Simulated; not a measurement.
# Co2F6K2, r2SCAN: a self-consistent calculation at fixed positions

Program: an electronic-structure code (development build), plane waves with its own PAW datasets. The cell is a known structure type with other elements put in, at an estimated volume. It was generated, and needn't be a real material.

## Input

Lengths are in Å, energies in eV and positions fractional. Keys for the starting density, mixing and convergence are left out.

```yaml
crystal:
  lattice:
    - [0.0, 4.01638742, 4.01638742]
    - [4.01638742, 0.0, 4.01638742]
    - [4.01638742, 4.01638742, 0.0]
  atoms:
    - { symbol: Co, position: [0.0, 0.0, 0.0], spin: 3.0 }
    - { symbol: Co, position: [0.5, 0.5, 0.5], spin: -3.0 }
    - { symbol: F, position: [0.75, 0.25, 0.25] }
    - { symbol: F, position: [0.25, 0.75, 0.75] }
    - { symbol: F, position: [0.25, 0.75, 0.25] }
    - { symbol: F, position: [0.75, 0.25, 0.75] }
    - { symbol: F, position: [0.25, 0.25, 0.75] }
    - { symbol: F, position: [0.75, 0.75, 0.25] }
    - { symbol: K, position: [0.25, 0.25, 0.25] }
    - { symbol: K, position: [0.75, 0.75, 0.75] }
kpoints:
  mp_grid: { grid: [4, 4, 4], shift: [0.0, 0.0, 0.0] }
magnetization:
  spin_polarized: true
scf:
  occupations: { method: fermi_dirac }
hamiltonian:
  pseudopotentials: { kind: paw }
  xc: r2scan
basis:
  ecutwfc: 500
```

## Result

- Free energy: -18215.4036 eV per cell, -1821.5404 eV per atom (its zero depends on the PAW datasets)
- Energy extrapolated to zero smearing: -18215.4034 eV per cell
- Valence electrons: 94
- k-points at the start of the run: 36 (the crystal's symmetry wasn't imposed)
- Spin: collinear
- Total spin moment of the cell: about 0.0 μB

Electrons near each atom are the smooth valence density's integral over a sphere (radii in Å: Co 1.39, F 0.96, K 1.40). The spheres may overlap, only waves up to 11 Å⁻¹ are summed, and the values aren't ionic charges. The spin moments are the program's own, from other spheres that don't overlap.

| Atom | Electrons | Spin moment, μB |
|---|---|---|
| Co 1 | 16.60 | 2.56 |
| Co 2 | 16.60 | -2.56 |
| F 3 | 6.78 | 0.00 |
| F 4 | 6.78 | 0.00 |
| F 5 | 6.78 | 0.00 |
| F 6 | 6.78 | 0.00 |
| F 7 | 6.78 | 0.00 |
| F 8 | 6.78 | 0.00 |
| K 9 | 7.79 | 0.00 |
| K 10 | 7.79 | 0.00 |

Long-wave Fourier components of the smooth valence density, as its integral over the cell times exp(-iG·r), in electrons:

| h k l | d, Å | Re | Im |
|---|---|---|---|
| 0 0 1 | 4.638 | 0.02 | 0.00 |
| 1 0 0 | 4.638 | -0.02 | 0.00 |
| 0 1 1 | 4.016 | 27.7 | 0.00 |
| 1 0 1 | 4.016 | 27.7 | 0.00 |
| 1 1 0 | 4.016 | 27.7 | 0.00 |
| 1 2 1 | 2.840 | 23.0 | 0.00 |
| 2 1 1 | 2.840 | 23.0 | 0.00 |
| 0 1 -1 | 2.840 | 23.0 | 0.00 |
| 1 0 -1 | 2.840 | 23.1 | 0.00 |
| 1 1 2 | 2.840 | 23.0 | 0.00 |
| 1 -1 0 | 2.840 | 23.0 | 0.00 |
| 0 1 2 | 2.422 | 0.03 | 0.00 |
| 0 2 1 | 2.422 | -0.04 | 0.00 |
| 1 0 2 | 2.422 | 0.08 | 0.00 |

This state isn't known to be the ground state.
